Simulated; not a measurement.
# Be2Zr2F8Pb, r2SCAN: a self-consistent calculation at fixed positions

Program: an electronic-structure code (development build), plane waves with its own PAW datasets. The cell is a known structure type with other elements put in, then strained and with its atoms displaced. It was generated, and needn't be a real material.

## Input

Lengths are in Å, energies in eV and positions fractional. Keys for the starting density, mixing and convergence are left out.

```yaml
crystal:
  lattice:
    - [5.004704, 0.043111, -0.020476]
    - [-2.465017, 4.393138, -0.075134]
    - [-2.515556, 1.326518, 6.323101]
  atoms:
    - { symbol: Be, position: [0.392598, 0.588475, 0.219852] }
    - { symbol: Be, position: [0.585134, 0.400251, 0.780995] }
    - { symbol: Zr, position: [0.182583, 0.778381, 0.616701] }
    - { symbol: Zr, position: [0.785351, 0.19009, 0.385417] }
    - { symbol: F, position: [0.325423, 0.655925, 0.991922] }
    - { symbol: F, position: [0.654618, 0.318853, 0.010864] }
    - { symbol: Pb, position: [0.990111, 0.99013, 0.006375] }
    - { symbol: F, position: [0.272943, 0.712263, 0.287294] }
    - { symbol: F, position: [0.269428, 0.256797, 0.305622] }
    - { symbol: F, position: [0.752461, 0.722457, 0.307779] }
    - { symbol: F, position: [0.721823, 0.270085, 0.700934] }
    - { symbol: F, position: [0.251689, 0.274806, 0.698923] }
    - { symbol: F, position: [0.716531, 0.737455, 0.70153] }
kpoints:
  mp_grid: { grid: [4, 4, 3], shift: [0.0, 0.0, 0.0] }
magnetization:
  spin_polarized: false
scf:
  occupations: { method: fermi_dirac }
  lower_state_search: "off"
hamiltonian:
  pseudopotentials: { kind: paw }
  xc: r2scan
basis:
  ecutwfc: 500
```

## Result

- Free energy: -26981.0166 eV per cell, -2075.4628 eV per atom (its zero depends on the PAW datasets)
- Energy extrapolated to zero smearing: -26980.9172 eV per cell
- Valence electrons: 98
- k-points at the start of the run: 26
- Spin: not polarised

Electrons near each atom are the smooth valence density's integral over a sphere (radii in Å: Be 1.31, Zr 1.40, F 0.96, Pb 1.40). The spheres may overlap, only waves up to 11 Å⁻¹ are summed, and the values aren't ionic charges.

| Atom | Electrons |
|---|---|
| Be 1 | 8.74 |
| Be 2 | 8.08 |
| Zr 3 | 10.05 |
| Zr 4 | 10.05 |
| F 5 | 6.85 |
| F 6 | 6.84 |
| Pb 7 | 12.00 |
| F 8 | 6.93 |
| F 9 | 6.86 |
| F 10 | 6.84 |
| F 11 | 6.86 |
| F 12 | 6.87 |
| F 13 | 6.85 |

Long-wave Fourier components of the smooth valence density, as its integral over the cell times exp(-iG·r), in electrons:

| h k l | d, Å | Re | Im |
|---|---|---|---|
| 0 0 1 | 6.338 | -1.50 | -0.43 |
| 0 1 0 | 4.335 | 1.67 | 0.36 |
| 1 0 0 | 4.248 | 3.03 | 0.44 |
| 1 -1 -1 | 4.203 | 0.77 | 0.30 |
| 1 0 -1 | 4.021 | 2.44 | -0.47 |
| 1 -1 0 | 3.953 | 3.79 | 0.62 |
| 0 1 1 | 3.944 | 3.32 | -0.40 |
| 0 1 -1 | 3.298 | -1.33 | 0.89 |
| 1 0 1 | 3.182 | -2.74 | -0.78 |
| 1 -1 -2 | 3.178 | 0.07 | -1.39 |
| 0 0 2 | 3.169 | -7.23 | -0.78 |
| 1 0 -2 | 2.910 | 10.8 | 1.88 |
| 1 -1 1 | 2.872 | 10.3 | 0.05 |
| 0 1 2 | 2.827 | 10.9 | -0.01 |

This state isn't known to be the ground state.
